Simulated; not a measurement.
# SrBr2, r2SCAN: a self-consistent calculation at fixed positions

Program: an electronic-structure code (development build), plane waves with its own PAW datasets. The cell is a known structure type with other elements put in, then strained and with its atoms displaced. It was generated, and needn't be a real material.

## Input

Lengths are in Å, energies in eV and positions fractional. Keys for the starting density, mixing and convergence are left out.

```yaml
crystal:
  lattice:
    - [-0.002955, 3.744188, 3.875148]
    - [3.468431, 0.088524, 3.783668]
    - [3.382624, 3.566901, 0.174332]
  atoms:
    - { symbol: Sr, position: [0.004477, 0.010991, 0.009109] }
    - { symbol: Br, position: [0.245542, 0.25156, 0.234805] }
    - { symbol: Br, position: [0.774429, 0.706414, 0.761177] }
kpoints:
  mp_grid: { grid: [4, 5, 5], shift: [0.5, 0.5, 0.5] }
magnetization:
  spin_polarized: false
scf:
  occupations: { method: fermi_dirac }
  lower_state_search: "off"
hamiltonian:
  pseudopotentials: { kind: paw }
  xc: r2scan
basis:
  ecutwfc: 500
```

## Result

- Free energy: -9147.7465 eV per cell, -3049.2488 eV per atom (its zero depends on the PAW datasets)
- Energy extrapolated to zero smearing: -9147.7465 eV per cell
- Valence electrons: 24
- k-points at the start of the run: 50
- Spin: not polarised

Electrons near each atom are the smooth valence density's integral over a sphere (radii in Å: Sr 1.40, Br 1.40). The spheres may overlap, only waves up to 11 Å⁻¹ are summed, and the values aren't ionic charges.

| Atom | Electrons |
|---|---|
| Sr 1 | 8.00 |
| Br 2 | 6.20 |
| Br 3 | 6.21 |

Long-wave Fourier components of the smooth valence density, as its integral over the cell times exp(-iG·r), in electrons:

| h k l | d, Å | Re | Im |
|---|---|---|---|
| 1 0 0 | 4.238 | 7.18 | -0.23 |
| 1 1 1 | 4.229 | 5.97 | -0.99 |
| 0 1 0 | 4.111 | 4.92 | -0.59 |
| 0 0 1 | 3.977 | 6.74 | -0.34 |
| 1 1 0 | 3.734 | -2.39 | -1.14 |
| 1 0 1 | 3.603 | -2.10 | -0.09 |
| 0 1 1 | 3.425 | -1.88 | -1.75 |
| 2 1 1 | 2.692 | 8.60 | -0.65 |
| 1 2 1 | 2.556 | 7.57 | 0.03 |
| 1 -1 0 | 2.516 | 7.37 | -0.58 |
| 0 1 -1 | 2.504 | 7.28 | 0.40 |
| 1 0 -1 | 2.494 | 7.39 | -0.17 |
| 1 1 2 | 2.450 | 6.99 | -0.41 |
| 2 2 1 | 2.282 | 2.94 | -0.77 |

This state isn't known to be the ground state.
